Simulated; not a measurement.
# SeZn, PBE: a self-consistent calculation at fixed positions

Program: an electronic-structure code (development build), plane waves with its own PAW datasets. The cell is a known structure type with other elements put in, then strained and with its atoms displaced. It was generated, and needn't be a real material.

## Input

Lengths are in Å, energies in eV and positions fractional. Keys for the starting density, mixing and convergence are left out.

```yaml
crystal:
  lattice:
    - [-0.009351, 2.828051, 2.810306]
    - [2.874412, -0.057177, 2.858132]
    - [2.770386, 2.77185, 0.04685]
  atoms:
    - { symbol: Se, position: [0.440634, 0.50679, 0.483537] }
    - { symbol: Zn, position: [0.99587, 0.101672, 0.964006] }
kpoints:
  mp_grid: { grid: [6, 5, 6], shift: [0.5, 0.0, 0.5] }
magnetization:
  spin_polarized: false
scf:
  occupations: { method: fermi_dirac }
  lower_state_search: "off"
hamiltonian:
  pseudopotentials: { kind: paw }
  xc: pbe
basis:
  ecutwfc: 420
```

## Result

- Free energy: -8788.7983 eV per cell, -4394.3991 eV per atom (its zero depends on the PAW datasets)
- Energy extrapolated to zero smearing: -8788.7908 eV per cell
- Valence electrons: 28
- k-points at the start of the run: 90
- Spin: not polarised

Electrons near each atom are the smooth valence density's integral over a sphere (radii in Å: Se 1.40, Zn 1.40). The spheres may overlap, only waves up to 11 Å⁻¹ are summed, and the values aren't ionic charges.

| Atom | Electrons |
|---|---|
| Se 1 | 14.97 |
| Zn 2 | 10.97 |

Long-wave Fourier components of the smooth valence density, as its integral over the cell times exp(-iG·r), in electrons:

| h k l | d, Å | Re | Im |
|---|---|---|---|
| 0 1 0 | 3.339 | -4.56 | -4.82 |
| 1 0 0 | 3.264 | -1.96 | -3.99 |
| 1 1 1 | 3.250 | -2.29 | -8.17 |
| 0 0 1 | 3.179 | -2.84 | 0.78 |
| 1 0 1 | 2.827 | 17.1 | 6.79 |
| 0 1 1 | 2.824 | 17.8 | -2.64 |
| 1 1 0 | 2.810 | 16.4 | -1.31 |
| 1 -1 0 | 2.039 | 12.4 | 7.22 |
| 1 2 1 | 2.026 | 10.6 | -2.59 |
| 2 1 1 | 1.993 | 11.3 | 3.28 |
| 0 1 -1 | 1.992 | 11.8 | -6.01 |
| 1 0 -1 | 1.959 | 13.5 | 0.75 |
| 1 1 2 | 1.959 | 12.8 | 2.86 |
| 0 2 1 | 1.738 | -3.86 | -5.07 |

This state isn't known to be the ground state.
